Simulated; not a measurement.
# Cl12Ru4, a composed functional: a self-consistent calculation at fixed positions

Program: an electronic-structure code (development build), plane waves with its own PAW datasets. The cell is a known structure type with other elements put in, then strained and with its atoms displaced. It was generated, and needn't be a real material.

## Input

Lengths are in Å, energies in eV and positions fractional. Keys for the starting density, mixing and convergence are left out.

```yaml
crystal:
  lattice:
    - [10.554511, 0.028663, 0.010156]
    - [0.014954, 5.478337, -0.016854]
    - [0.005864, -0.018651, 6.082492]
  atoms:
    - { symbol: Cl, position: [0.410817, 0.240323, 0.09793] }
    - { symbol: Cl, position: [0.093906, 0.252662, 0.111938] }
    - { symbol: Cl, position: [0.907591, 0.760473, 0.904421] }
    - { symbol: Cl, position: [0.59523, 0.748854, 0.906081] }
    - { symbol: Ru, position: [0.241016, 0.002652, 0.253767] }
    - { symbol: Ru, position: [0.242605, 0.475088, 0.229118] }
    - { symbol: Ru, position: [0.750024, 0.979954, 0.745885] }
    - { symbol: Ru, position: [0.748335, 0.518292, 0.748794] }
    - { symbol: Cl, position: [0.254511, 0.741512, 0.959543] }
    - { symbol: Cl, position: [0.7542, 0.258392, 0.045854] }
    - { symbol: Cl, position: [0.248682, 0.238221, 0.589813] }
    - { symbol: Cl, position: [0.74741, 0.751345, 0.433182] }
    - { symbol: Cl, position: [0.60269, 0.264553, 0.584875] }
    - { symbol: Cl, position: [0.897925, 0.238153, 0.604932] }
    - { symbol: Cl, position: [0.101696, 0.746391, 0.414707] }
    - { symbol: Cl, position: [0.406312, 0.765262, 0.415053] }
kpoints:
  mp_grid: { grid: [2, 4, 3], shift: [0.0, 0.5, 0.0] }
magnetization:
  spin_polarized: false
scf:
  occupations: { method: gaussian, width: 0.041 }
  lower_state_search: "off"
hamiltonian:
  pseudopotentials: { kind: paw }
  xc: { exchange: { slater: 0.74, b88: 0.26 }, correlation: lda }
basis:
  ecutwfc: 420
```

## Result

- Free energy: -35941.3085 eV per cell, -2246.3318 eV per atom (its zero depends on the PAW datasets)
- Energy extrapolated to zero smearing: -35941.2994 eV per cell
- Valence electrons: 148
- k-points at the start of the run: 12
- Spin: not polarised

Electrons near each atom are the smooth valence density's integral over a sphere (radii in Å: Cl 1.28, Ru 1.40). The spheres may overlap, only waves up to 11 Å⁻¹ are summed, and the values aren't ionic charges.

| Atom | Electrons |
|---|---|
| Cl 1 | 6.24 |
| Cl 2 | 6.47 |
| Cl 3 | 6.30 |
| Cl 4 | 6.33 |
| Ru 5 | 15.50 |
| Ru 6 | 15.56 |
| Ru 7 | 15.59 |
| Ru 8 | 15.59 |
| Cl 9 | 6.36 |
| Cl 10 | 6.28 |
| Cl 11 | 6.17 |
| Cl 12 | 6.31 |
| Cl 13 | 6.25 |
| Cl 14 | 6.30 |
| Cl 15 | 6.29 |
| Cl 16 | 6.18 |

Long-wave Fourier components of the smooth valence density, as the integral over the cell of the density times exp(-iG·r), in electrons:

| h k l | d, Å | Re | Im |
|---|---|---|---|
| 1 0 0 | 10.554 | 1.07 | 0.49 |
| 0 0 1 | 6.082 | 1.10 | 0.69 |
| 0 1 0 | 5.478 | 0.92 | 0.94 |
| 2 0 0 | 5.277 | -59.5 | -3.00 |
| 1 0 1 | 5.274 | -58.5 | -3.02 |
| 1 0 -1 | 5.266 | 59.0 | -0.74 |
| 1 1 0 | 4.873 | -4.15 | -1.31 |
| 1 -1 0 | 4.851 | 5.02 | -0.18 |
| 0 1 -1 | 4.083 | 1.27 | -0.35 |
| 0 1 1 | 4.058 | -6.58 | -0.79 |
| 2 0 1 | 3.990 | -3.63 | -0.04 |
| 2 0 -1 | 3.982 | 2.54 | 2.22 |
| 1 1 -1 | 3.812 | -0.33 | 2.14 |
| 2 1 0 | 3.811 | 0.33 | 1.32 |

This state isn't known to be the ground state.
